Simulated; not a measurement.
# V2Pb2O6, r2SCAN +U: a self-consistent calculation at fixed positions

Program: an electronic-structure code (development build), plane waves with its own PAW datasets. The cell matches entry 4000425 of the Crystallography Open Database, at 0.977 times its volume per atom.

## Input

Lengths are in Å, energies in eV and positions fractional. Keys for the starting density, mixing and convergence are left out.

```yaml
crystal:
  lattice:
    - [7.54218984, 0.0, 0.0]
    - [0.0, 3.77109492, 0.0]
    - [0.0, 0.0, 4.63471391]
  atoms:
    - { symbol: V, position: [0.0, 0.0, 0.0] }
    - { symbol: V, position: [0.5, 0.0, 0.0] }
    - { symbol: Pb, position: [0.25, 0.5, 0.5708] }
    - { symbol: Pb, position: [0.75, 0.5, 0.5708] }
    - { symbol: O, position: [0.25, 0.0, 0.8806] }
    - { symbol: O, position: [0.75, 0.0, 0.8806] }
    - { symbol: O, position: [0.0, 0.5, 0.8806] }
    - { symbol: O, position: [0.5, 0.5, 0.8806] }
    - { symbol: O, position: [0.0, 0.0, 0.358] }
    - { symbol: O, position: [0.5, 0.0, 0.358] }
kpoints:
  mp_grid: { grid: [3, 5, 4], shift: [0.0, 0.0, 0.5] }
magnetization:
  spin_polarized: true
scf:
  occupations: { method: fermi_dirac, width: 0.1383 }
hamiltonian:
  pseudopotentials: { kind: paw }
  xc: r2scan
  hubbard:
    projectors: all-electron-ortho-atomic
    sites: [{ species: V, l: d, u_eff: 5.73 }]
basis:
  ecutwfc: 500
```

## Result

- Free energy: -33083.7059 eV per cell, -3308.3706 eV per atom (its zero depends on the PAW datasets)
- Energy extrapolated to zero smearing: -33083.7058 eV per cell
- Valence electrons: 90
- k-points at the start of the run: 30 (the crystal's symmetry wasn't imposed)
- Spin: collinear
- Total spin moment of the cell: about 0.0 μB

Electrons near each atom are the smooth valence density's integral over a sphere (radii in Å: V 1.40, Pb 1.40, O 0.95). The spheres may overlap, only waves up to 11 Å⁻¹ are summed, and the values aren't ionic charges. The spin moments are the program's own, from other spheres that don't overlap.

| Atom | Electrons | Spin moment, μB |
|---|---|---|
| V 1 | 13.42 | -0.79 |
| V 2 | 13.42 | 0.79 |
| Pb 3 | 11.94 | 0.00 |
| Pb 4 | 11.94 | 0.00 |
| O 5 | 5.79 | 0.00 |
| O 6 | 5.79 | 0.00 |
| O 7 | 5.79 | 0.01 |
| O 8 | 5.79 | -0.01 |
| O 9 | 5.76 | 0.12 |
| O 10 | 5.76 | -0.12 |

Long-wave Fourier components of the smooth valence density, as its integral over the cell times exp(-iG·r), in electrons:

| h k l | d, Å | Re | Im |
|---|---|---|---|
| 0 0 1 | 4.635 | 11.0 | 15.0 |
| 0 1 0 | 3.771 | 10.4 | 0.00 |
| 2 0 0 | 3.771 | 10.4 | 0.00 |
| 0 1 1 | 2.925 | 23.6 | -13.2 |
| 0 1 -1 | 2.925 | 23.6 | 13.2 |
| 2 0 1 | 2.925 | 23.6 | -13.2 |
| 2 0 -1 | 2.925 | 23.6 | 13.2 |
| 2 1 0 | 2.667 | 19.5 | 0.00 |
| 2 -1 0 | 2.667 | 19.5 | 0.00 |
| 0 0 2 | 2.317 | 19.8 | 13.5 |
| 2 1 1 | 2.311 | -12.0 | -11.2 |
| 2 1 -1 | 2.311 | -12.0 | 11.2 |
| 2 -1 1 | 2.311 | -12.0 | -11.2 |
| 2 -1 -1 | 2.311 | -12.0 | 11.2 |

This state isn't known to be the ground state.
